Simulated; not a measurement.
# As2CaZn2SrPt3Al2, r2SCAN: a self-consistent calculation at fixed positions

Program: an electronic-structure code (development build), plane waves with its own PAW datasets. The cell is a stack of two films. It was generated, and needn't be a real material.

## Input

Lengths are in Å, energies in eV and positions fractional. Keys for the starting density, mixing and convergence are left out.

```yaml
crystal:
  lattice:
    - [4.776377, -0.023008, 0.05924]
    - [-2.408114, 4.19628, -0.08029]
    - [0.128061, -0.126482, 10.526759]
  atoms:
    - { symbol: As, position: [0.402884, 0.607554, 0.351896] }
    - { symbol: As, position: [0.751186, 0.333399, 0.145241] }
    - { symbol: Ca, position: [0.031263, 0.034087, 0.239627] }
    - { symbol: Zn, position: [0.459225, 0.730354, 0.050634] }
    - { symbol: Zn, position: [0.706332, 0.303853, 0.414956] }
    - { symbol: Sr, position: [0.541656, 0.365532, 0.859086] }
    - { symbol: Pt, position: [0.122896, 0.428773, 0.607427] }
    - { symbol: Pt, position: [0.034877, 0.870841, 0.620828] }
    - { symbol: Pt, position: [0.543726, 0.895715, 0.60255] }
    - { symbol: Al, position: [0.293359, 0.750499, 0.881309] }
    - { symbol: Al, position: [0.936946, 0.005565, 0.83132] }
kpoints:
  mp_grid: { grid: [4, 4, 2], shift: [0.5, 0.0, 0.0] }
magnetization:
  spin_polarized: false
scf:
  occupations: { method: fermi_dirac, width: 0.0103 }
  lower_state_search: "off"
hamiltonian:
  pseudopotentials: { kind: paw }
  xc: r2scan
basis:
  ecutwfc: 500
```

## Result

- Free energy: -60443.4979 eV per cell, -5494.8634 eV per atom (its zero depends on the PAW datasets)
- Energy extrapolated to zero smearing: -60443.4969 eV per cell
- Valence electrons: 134
- k-points at the start of the run: 16
- Spin: not polarised

Electrons near each atom are the smooth valence density's integral over a sphere (radii in Å: As 1.40, Ca 1.40, Zn 1.40, Sr 1.40, Pt 1.40, Al 1.40). The spheres may overlap, only waves up to 11 Å⁻¹ are summed, and the values aren't ionic charges.

| Atom | Electrons |
|---|---|
| As 1 | 14.03 |
| As 2 | 14.07 |
| Ca 3 | 8.58 |
| Zn 4 | 11.47 |
| Zn 5 | 11.12 |
| Sr 6 | 8.44 |
| Pt 7 | 17.68 |
| Pt 8 | 17.59 |
| Pt 9 | 17.76 |
| Al 10 | 2.65 |
| Al 11 | 2.42 |

Long-wave Fourier components of the smooth valence density, as its integral over the cell times exp(-iG·r), in electrons:

| h k l | d, Å | Re | Im |
|---|---|---|---|
| 0 0 1 | 10.522 | -28.8 | 2.35 |
| 0 0 2 | 5.261 | 4.69 | -32.1 |
| 0 1 0 | 4.184 | -7.96 | 4.86 |
| 1 -1 0 | 4.164 | -12.4 | 17.1 |
| 1 0 0 | 4.131 | -10.2 | 2.80 |
| 0 1 -1 | 3.920 | 6.61 | -15.2 |
| 1 -1 1 | 3.916 | 6.11 | -7.00 |
| 1 0 1 | 3.858 | 0.96 | 16.1 |
| 0 1 1 | 3.856 | -14.1 | 5.55 |
| 1 0 -1 | 3.833 | -21.4 | -0.99 |
| 1 -1 -1 | 3.828 | 2.01 | -11.6 |
| 0 0 3 | 3.507 | 16.2 | 16.8 |
| 1 -1 2 | 3.319 | -3.89 | 20.7 |
| 0 1 -2 | 3.313 | -13.9 | 21.9 |

This state isn't known to be the ground state.
